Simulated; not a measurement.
# O6Rb2Na4B2, r2SCAN: a self-consistent calculation at fixed positions

Program: an electronic-structure code (development build), plane waves with its own PAW datasets. The cell is strained, with displaced atoms. It was generated, and needn't be a real material.

## Input

Lengths are in Å, energies in eV and positions fractional. Keys for the starting density, mixing and convergence are left out.

```yaml
crystal:
  lattice:
    - [6.04224, 0.004247, 0.024859]
    - [0.003934, 5.585361, -0.016179]
    - [0.022491, -0.015806, 5.492467]
  atoms:
    - { symbol: O, position: [0.249928, 0.946604, 0.651008] }
    - { symbol: O, position: [0.235141, 0.531093, 0.656303] }
    - { symbol: O, position: [0.738155, 0.045795, 0.345254] }
    - { symbol: O, position: [0.749463, 0.444984, 0.357315] }
    - { symbol: Rb, position: [0.745646, 0.74935, 0.878915] }
    - { symbol: Rb, position: [0.252781, 0.265637, 0.11011] }
    - { symbol: O, position: [0.255409, 0.754522, 0.033514] }
    - { symbol: O, position: [0.751043, 0.255765, 0.976269] }
    - { symbol: Na, position: [0.475365, 0.743223, 0.366987] }
    - { symbol: Na, position: [0.026385, 0.752618, 0.364095] }
    - { symbol: Na, position: [0.981636, 0.251766, 0.6404] }
    - { symbol: Na, position: [0.513673, 0.259542, 0.627362] }
    - { symbol: B, position: [0.237681, 0.745178, 0.784143] }
    - { symbol: B, position: [0.746107, 0.254698, 0.212162] }
kpoints:
  mp_grid: { grid: [3, 3, 4], shift: [0.5, 0.0, 0.0] }
magnetization:
  spin_polarized: false
scf:
  occupations: { method: gaussian, width: 0.0594 }
  lower_state_search: "off"
hamiltonian:
  pseudopotentials: { kind: paw }
  xc: r2scan
basis:
  ecutwfc: 500
```

## Result

- Free energy: -16248.8464 eV per cell, -1160.6319 eV per atom (its zero depends on the PAW datasets)
- Energy extrapolated to zero smearing: -16248.8464 eV per cell
- Valence electrons: 96
- k-points at the start of the run: 19
- Spin: not polarised

Electrons near each atom are the smooth valence density's integral over a sphere (radii in Å: O 0.95, Rb 1.40, Na 1.40, B 1.15). The spheres may overlap, only waves up to 11 Å⁻¹ are summed, and the values aren't ionic charges.

| Atom | Electrons |
|---|---|
| O 1 | 5.92 |
| O 2 | 5.90 |
| O 3 | 5.89 |
| O 4 | 5.95 |
| Rb 5 | 7.50 |
| Rb 6 | 7.51 |
| O 7 | 5.89 |
| O 8 | 5.96 |
| Na 9 | 8.50 |
| Na 10 | 8.48 |
| Na 11 | 8.53 |
| Na 12 | 8.50 |
| B 13 | 5.53 |
| B 14 | 6.02 |

Long-wave Fourier components of the smooth valence density, as its integral over the cell times exp(-iG·r), in electrons:

| h k l | d, Å | Re | Im |
|---|---|---|---|
| 1 0 0 | 6.042 | -0.30 | -0.90 |
| 0 1 0 | 5.585 | -1.73 | -0.53 |
| 0 0 1 | 5.492 | -12.1 | 0.14 |
| 1 1 0 | 4.104 | 12.7 | 0.55 |
| 1 -1 0 | 4.098 | -12.9 | 0.32 |
| 1 0 1 | 4.081 | 8.59 | 1.38 |
| 1 0 -1 | 4.048 | -8.17 | -1.12 |
| 0 1 -1 | 3.928 | -8.38 | 0.62 |
| 0 1 1 | 3.905 | 8.81 | -0.46 |
| 1 -1 1 | 3.300 | 2.18 | 2.29 |
| 1 1 1 | 3.290 | -1.65 | -2.00 |
| 1 1 -1 | 3.286 | -3.33 | 1.33 |
| 1 -1 -1 | 3.269 | 2.51 | -0.38 |
| 2 0 0 | 3.021 | -12.8 | -1.30 |

This state isn't known to be the ground state.
